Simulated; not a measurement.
# F6TlCs3, r2SCAN with spin-orbit coupling: a self-consistent calculation at fixed positions

Program: an electronic-structure code (development build), plane waves with its own PAW datasets. The cell is strained, with displaced atoms. It was generated, and needn't be a real material.

## Input

Lengths are in Å, energies in eV and positions fractional. Keys for the starting density, mixing and convergence are left out.

```yaml
crystal:
  lattice:
    - [-0.004926, 6.749293, -0.002975]
    - [6.72996, -0.004926, -0.00126]
    - [3.363412, 3.374295, -4.784167]
  atoms:
    - { symbol: F, position: [0.995467, 0.287027, 0.008728] }
    - { symbol: F, position: [0.308109, 0.014056, 0.980371] }
    - { symbol: F, position: [0.990321, 0.700816, 0.016245] }
    - { symbol: F, position: [0.709381, 0.00999, 0.00317] }
    - { symbol: Tl, position: [0.998408, 0.994297, 0.016737] }
    - { symbol: F, position: [0.212615, 0.215136, 0.578396] }
    - { symbol: F, position: [0.791438, 0.797364, 0.417566] }
    - { symbol: Cs, position: [0.499809, 0.493884, 0.010344] }
    - { symbol: Cs, position: [0.740669, 0.243121, 0.504388] }
    - { symbol: Cs, position: [0.263107, 0.761196, 0.473776] }
kpoints:
  mp_grid: { grid: [3, 3, 4], shift: [0.0, 0.0, 0.5] }
magnetization:
  noncollinear: true
  spin_orbit: true
scf:
  occupations: { method: fermi_dirac }
hamiltonian:
  pseudopotentials: { kind: paw_fr }
  xc: r2scan
basis:
  ecutwfc: 500
```

## Result

- Free energy: -33309.1671 eV per cell, -3330.9167 eV per atom (its zero depends on the PAW datasets)
- Energy extrapolated to zero smearing: -33309.1671 eV per cell
- Valence electrons: 82
- k-points at the start of the run: 18
- Spin: spinor wavefunctions, with every site's spin moment under 0.01 μB

Electrons near each atom are the smooth valence density's integral over a sphere (radii in Å: F 0.96, Tl 1.40, Cs 1.40). The spheres may overlap, only waves up to 11 Å⁻¹ are summed, and the values aren't ionic charges.

| Atom | Electrons |
|---|---|
| F 1 | 6.80 |
| F 2 | 6.80 |
| F 3 | 6.78 |
| F 4 | 6.79 |
| Tl 5 | 12.20 |
| F 6 | 6.75 |
| F 7 | 6.81 |
| Cs 8 | 6.69 |
| Cs 9 | 6.73 |
| Cs 10 | 6.71 |

Long-wave Fourier components of the smooth valence density, as its integral over the cell times exp(-iG·r), in electrons:

| h k l | d, Å | Re | Im |
|---|---|---|---|
| 1 0 1 | 5.517 | 17.4 | -1.01 |
| 1 0 0 | 5.512 | 15.8 | 0.89 |
| 0 1 1 | 5.505 | 17.9 | -0.74 |
| 0 1 0 | 5.503 | 18.0 | -1.22 |
| 0 0 1 | 4.782 | 18.6 | -2.59 |
| 1 -1 0 | 4.769 | 9.85 | -0.22 |
| 1 1 1 | 4.762 | 10.3 | -1.45 |
| 1 -1 1 | 3.377 | 2.55 | -1.21 |
| 1 -1 -1 | 3.376 | 1.38 | -0.03 |
| 1 1 2 | 3.376 | 3.39 | -0.20 |
| 2 0 1 | 3.375 | 32.4 | 0.00 |
| 1 1 0 | 3.373 | 1.36 | 1.06 |
| 0 2 1 | 3.365 | 32.1 | -1.82 |
| 1 0 2 | 2.884 | 5.91 | -2.30 |

This state isn't known to be the ground state.
